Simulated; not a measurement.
# SnErPt, HSE06: a self-consistent calculation at fixed positions

Program: an electronic-structure code (development build), plane waves with its own PAW datasets. The cell is a known structure type with other elements put in, at an estimated volume. It was generated, and needn't be a real material.

## Input

Lengths are in Å, energies in eV and positions fractional. Keys for the starting density, mixing and convergence are left out.

```yaml
crystal:
  lattice:
    - [0.0, 3.346762, 3.346762]
    - [3.346762, 0.0, 3.346762]
    - [3.346762, 3.346762, 0.0]
  atoms:
    - { symbol: Sn, position: [0.5, 0.5, 0.5] }
    - { symbol: Er, position: [0.0, 0.0, 0.0] }
    - { symbol: Pt, position: [0.25, 0.25, 0.25] }
kpoints:
  mp_grid: { grid: [3, 3, 3], shift: [0, 0, 0] }
magnetization:
  spin_polarized: false
scf:
  occupations: { method: fermi_dirac, width: 0.1201 }
hamiltonian:
  pseudopotentials: { kind: paw }
  xc: hse06
basis:
  ecutwfc: 420
```

## Result

The hybrid ran on the mesh above. Its free energy and density were then corrected to a 5×5×5 mesh, by adding the change that a PBE run showed between the two meshes.

- Free energy: -30640.1894 eV per cell, -10213.3965 eV per atom (its zero depends on the PAW datasets)
- Valence electrons: 54
- Spin: not polarised

Electrons near each atom are the smooth valence density's integral over a sphere (radii in Å: Sn 1.40, Er 1.40, Pt 1.40). The spheres may overlap, only waves up to 11 Å⁻¹ are summed, and the values aren't ionic charges.

| Atom | Electrons |
|---|---|
| Sn 1 | 12.21 |
| Er 2 | 20.08 |
| Pt 3 | 17.09 |

Long-wave Fourier components of the smooth valence density, as the integral over the cell of the density times exp(-iG·r), in electrons:

| h k l | d, Å | Re | Im |
|---|---|---|---|
| 0 0 1 | 3.865 | 6.95 | -13.2 |
| 0 1 0 | 3.865 | 6.95 | -13.2 |
| 1 0 0 | 3.865 | 6.95 | -13.2 |
| 1 1 1 | 3.865 | 6.95 | 13.2 |
| 0 1 1 | 3.347 | 12.5 | 0.00 |
| 1 0 1 | 3.347 | 12.5 | 0.00 |
| 1 1 0 | 3.347 | 12.5 | 0.00 |
| 0 1 -1 | 2.366 | 26.9 | 0.00 |
| 1 0 -1 | 2.366 | 26.9 | 0.00 |
| 1 1 2 | 2.366 | 26.9 | 0.00 |
| 1 2 1 | 2.366 | 26.9 | 0.00 |
| 1 -1 0 | 2.366 | 26.9 | 0.00 |
| 2 1 1 | 2.366 | 26.9 | 0.00 |
| 0 1 2 | 2.018 | 5.17 | 6.40 |

A later search on this cell and these settings reached a lower state, so the state above isn't the ground state. Spin polarisation was switched off, and a magnetic state may lie much lower.
